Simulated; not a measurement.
# PbTiO3, PBE with spin-orbit coupling: a self-consistent calculation at fixed positions

Program: an electronic-structure code (development build), plane waves with its own PAW datasets. The cell matches entry 1011028 of the Crystallography Open Database, at 1.031 times its volume per atom.

## Input

Lengths are in Å, energies in eV and positions fractional. Keys for the starting density, mixing and convergence are left out.

```yaml
crystal:
  lattice:
    - [4.040907, 0.0, 0.0]
    - [0.0, 4.254065, 0.0]
    - [0.0, 0.0, 3.914629]
  atoms:
    - { symbol: Pb, position: [0.0, 0.0, 0.0] }
    - { symbol: Ti, position: [0.5, 0.5, 0.5], spin: 1, spin_axis: [0.0, 0.0, 1.0] }
    - { symbol: O, position: [0.5, 0.5, 0.0] }
    - { symbol: O, position: [0.5, 0.0, 0.5] }
    - { symbol: O, position: [0.0, 0.5, 0.5] }
kpoints:
  mp_grid: { grid: [5, 4, 5], shift: [0.0, 0.0, 0.0] }
magnetization:
  noncollinear: true
  spin_orbit: true
scf:
  occupations: { method: fermi_dirac, width: 0.0239 }
hamiltonian:
  pseudopotentials: { kind: paw_fr }
  xc: pbe
basis:
  ecutwfc: 420
```

## Result

- Free energy: -16150.5127 eV per cell, -3230.1025 eV per atom (its zero depends on the PAW datasets)
- Energy extrapolated to zero smearing: -16150.5127 eV per cell
- Valence electrons: 44
- k-points at the start of the run: 27
- Spin: spinor wavefunctions, with every site's spin moment under 0.01 μB

Electrons near each atom are the smooth valence density's integral over a sphere (radii in Å: Pb 1.40, Ti 1.40, O 0.95). The spheres may overlap, only waves up to 11 Å⁻¹ are summed, and the values aren't ionic charges.

| Atom | Electrons |
|---|---|
| Pb 1 | 11.74 |
| Ti 2 | 11.45 |
| O 3 | 5.67 |
| O 4 | 5.58 |
| O 5 | 5.63 |

Long-wave Fourier components of the smooth valence density, as the integral over the cell of the density times exp(-iG·r), in electrons:

| h k l | d, Å | Re | Im |
|---|---|---|---|
| 0 1 0 | 4.254 | -4.36 | 0.00 |
| 1 0 0 | 4.041 | -4.35 | 0.00 |
| 0 0 1 | 3.915 | -4.33 | 0.00 |
| 1 1 0 | 2.930 | 9.82 | 0.00 |
| 1 -1 0 | 2.930 | 9.82 | 0.00 |
| 0 1 1 | 2.881 | 9.64 | 0.00 |
| 0 1 -1 | 2.881 | 9.64 | 0.00 |
| 1 0 1 | 2.812 | 9.38 | 0.00 |
| 1 0 -1 | 2.812 | 9.38 | 0.00 |
| 1 1 1 | 2.346 | 10.8 | 0.00 |
| 1 1 -1 | 2.346 | 10.8 | 0.00 |
| 1 -1 1 | 2.346 | 10.8 | 0.00 |
| 1 -1 -1 | 2.346 | 10.8 | 0.00 |
| 0 2 0 | 2.127 | 19.8 | 0.00 |

This state isn't known to be the ground state.
